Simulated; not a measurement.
# Ag2Se2Rb2S6, PBE: a self-consistent calculation at fixed positions

Program: an electronic-structure code (development build), plane waves with its own PAW datasets. The cell is disordered. It was generated, and needn't be a real material.

## Input

Lengths are in Å, energies in eV and positions fractional. Keys for the starting density, mixing and convergence are left out.

```yaml
crystal:
  lattice:
    - [7.56139, -0.410181, 0.875514]
    - [0.686531, 6.938318, 0.832123]
    - [0.100935, 0.010309, 6.462044]
  atoms:
    - { symbol: Ag, position: [0.239033, 0.256817, 0.673864] }
    - { symbol: Ag, position: [0.306457, 0.26985, 0.138512] }
    - { symbol: Se, position: [0.851617, 0.463867, 0.182438] }
    - { symbol: Se, position: [0.882327, 0.446876, 0.750517] }
    - { symbol: Rb, position: [0.933863, 0.016743, 0.426394] }
    - { symbol: Rb, position: [0.510801, 0.792979, 0.244542] }
    - { symbol: S, position: [0.574584, 0.328496, 0.443192] }
    - { symbol: S, position: [0.886162, 0.783676, 0.910539] }
    - { symbol: S, position: [0.678123, 0.209992, 0.029012] }
    - { symbol: S, position: [0.184623, 0.661646, 0.644664] }
    - { symbol: S, position: [0.176185, 0.925657, 0.966892] }
    - { symbol: S, position: [0.129876, 0.618028, 0.251819] }
kpoints:
  mp_grid: { grid: [3, 3, 3], shift: [0.5, 0.0, 0.5] }
magnetization:
  spin_polarized: false
scf:
  occupations: { method: fermi_dirac, width: 0.0607 }
  lower_state_search: "off"
hamiltonian:
  pseudopotentials: { kind: paw }
  xc: pbe
basis:
  ecutwfc: 420
```

## Result

- Free energy: -38063.3858 eV per cell, -3171.9488 eV per atom (its zero depends on the PAW datasets)
- Energy extrapolated to zero smearing: -38063.3491 eV per cell
- Valence electrons: 124
- k-points at the start of the run: 14
- Spin: not polarised

Electrons near each atom are the smooth valence density's integral over a sphere (radii in Å: Ag 1.40, Se 1.40, Rb 1.40, S 1.32). The spheres may overlap, only waves up to 11 Å⁻¹ are summed, and the values aren't ionic charges.

| Atom | Electrons |
|---|---|
| Ag 1 | 17.82 |
| Ag 2 | 17.81 |
| Se 3 | 14.75 |
| Se 4 | 14.68 |
| Rb 5 | 7.47 |
| Rb 6 | 7.47 |
| S 7 | 5.04 |
| S 8 | 5.02 |
| S 9 | 5.03 |
| S 10 | 4.98 |
| S 11 | 5.02 |
| S 12 | 5.06 |

Long-wave Fourier components of the smooth valence density, as its integral over the cell times exp(-iG·r), in electrons:

| h k l | d, Å | Re | Im |
|---|---|---|---|
| 1 0 0 | 7.551 | 19.2 | -11.4 |
| 0 1 0 | 6.963 | -23.6 | -30.9 |
| 0 0 1 | 6.365 | 9.09 | -7.04 |
| 1 1 0 | 5.230 | -27.4 | -6.61 |
| 1 0 1 | 5.196 | 5.14 | 17.3 |
| 1 -1 0 | 5.015 | 3.73 | -18.1 |
| 0 1 1 | 4.994 | 1.99 | -1.86 |
| 1 0 -1 | 4.593 | -6.33 | -10.6 |
| 0 1 -1 | 4.450 | -7.51 | 0.34 |
| 1 1 1 | 4.434 | -6.28 | -8.72 |
| 1 -1 -1 | 3.940 | -5.08 | -12.5 |
| 1 -1 1 | 3.938 | -4.07 | -10.3 |
| 2 0 0 | 3.776 | -23.2 | 23.5 |
| 1 1 -1 | 3.737 | -11.2 | 2.33 |

This state isn't known to be the ground state.
